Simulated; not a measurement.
# Ni4Sn4Dy4, r2SCAN: a self-consistent calculation at fixed positions

Program: an electronic-structure code (development build), plane waves with its own PAW datasets. The cell is a crystal's, with a point defect. It was generated, and needn't be a real material.

## Input

Lengths are in Å, energies in eV and positions fractional. Keys for the starting density, mixing and convergence are left out.

```yaml
crystal:
  lattice:
    - [7.126905, 0.010532, -0.087763]
    - [0.006591, 4.393761, 0.031756]
    - [-0.094406, 0.05459, 7.495139]
  atoms:
    - { symbol: Ni, position: [0.199303, 0.245693, 0.090556] }
    - { symbol: Ni, position: [0.294965, 0.746895, 0.599792] }
    - { symbol: Sn, position: [0.695262, 0.240297, 0.403263] }
    - { symbol: Ni, position: [0.797175, 0.742417, 0.909758] }
    - { symbol: Dy, position: [0.000514, 0.251612, 0.703298] }
    - { symbol: Dy, position: [0.509863, 0.750354, 0.190173] }
    - { symbol: Dy, position: [0.494408, 0.243988, 0.790753] }
    - { symbol: Dy, position: [0.004094, 0.745003, 0.29908] }
    - { symbol: Ni, position: [0.312715, 0.260621, 0.398748] }
    - { symbol: Sn, position: [0.213075, 0.742307, 0.914171] }
    - { symbol: Sn, position: [0.807254, 0.252715, 0.099003] }
    - { symbol: Sn, position: [0.690796, 0.762766, 0.580324] }
kpoints:
  mp_grid: { grid: [3, 4, 3], shift: [0.5, 0.5, 0.5] }
magnetization:
  spin_polarized: false
scf:
  occupations: { method: fermi_dirac }
  lower_state_search: standard
hamiltonian:
  pseudopotentials: { kind: paw }
  xc: r2scan
basis:
  ecutwfc: 500
```

## Result

- Free energy: -89992.1534 eV per cell, -7499.3461 eV per atom (its zero depends on the PAW datasets)
- Energy extrapolated to zero smearing: -89991.5095 eV per cell
- Valence electrons: 208
- k-points at the start of the run: 18
- Spin: not polarised

Electrons near each atom are the smooth valence density's integral over a sphere (radii in Å: Ni 1.38, Sn 1.40, Dy 1.40). The spheres may overlap, only waves up to 11 Å⁻¹ are summed, and the values aren't ionic charges.

| Atom | Electrons |
|---|---|
| Ni 1 | 17.68 |
| Ni 2 | 17.62 |
| Sn 3 | 12.89 |
| Ni 4 | 17.67 |
| Dy 5 | 17.91 |
| Dy 6 | 17.97 |
| Dy 7 | 17.92 |
| Dy 8 | 17.94 |
| Ni 9 | 17.50 |
| Sn 10 | 12.61 |
| Sn 11 | 12.71 |
| Sn 12 | 12.70 |

Long-wave Fourier components of the smooth valence density, as its integral over the cell times exp(-iG·r), in electrons:

| h k l | d, Å | Re | Im |
|---|---|---|---|
| 0 0 1 | 7.493 | 1.50 | -1.38 |
| 1 0 0 | 7.125 | -2.40 | -9.21 |
| 1 0 -1 | 5.229 | 11.5 | 6.86 |
| 1 0 1 | 5.100 | 6.66 | 5.90 |
| 0 1 0 | 4.393 | -0.91 | 0.07 |
| 0 1 1 | 3.814 | -0.01 | 1.81 |
| 0 1 -1 | 3.766 | -1.12 | 0.78 |
| 0 0 2 | 3.746 | -9.29 | -2.16 |
| 1 1 0 | 3.745 | -11.9 | 1.52 |
| 1 -1 0 | 3.734 | 9.07 | 1.93 |
| 2 0 0 | 3.563 | -20.2 | 5.92 |
| 1 -1 -1 | 3.377 | 10.6 | 8.27 |
| 1 1 -1 | 3.351 | -11.3 | -12.2 |
| 1 0 -2 | 3.351 | 8.84 | -1.96 |

This state isn't known to be the ground state.
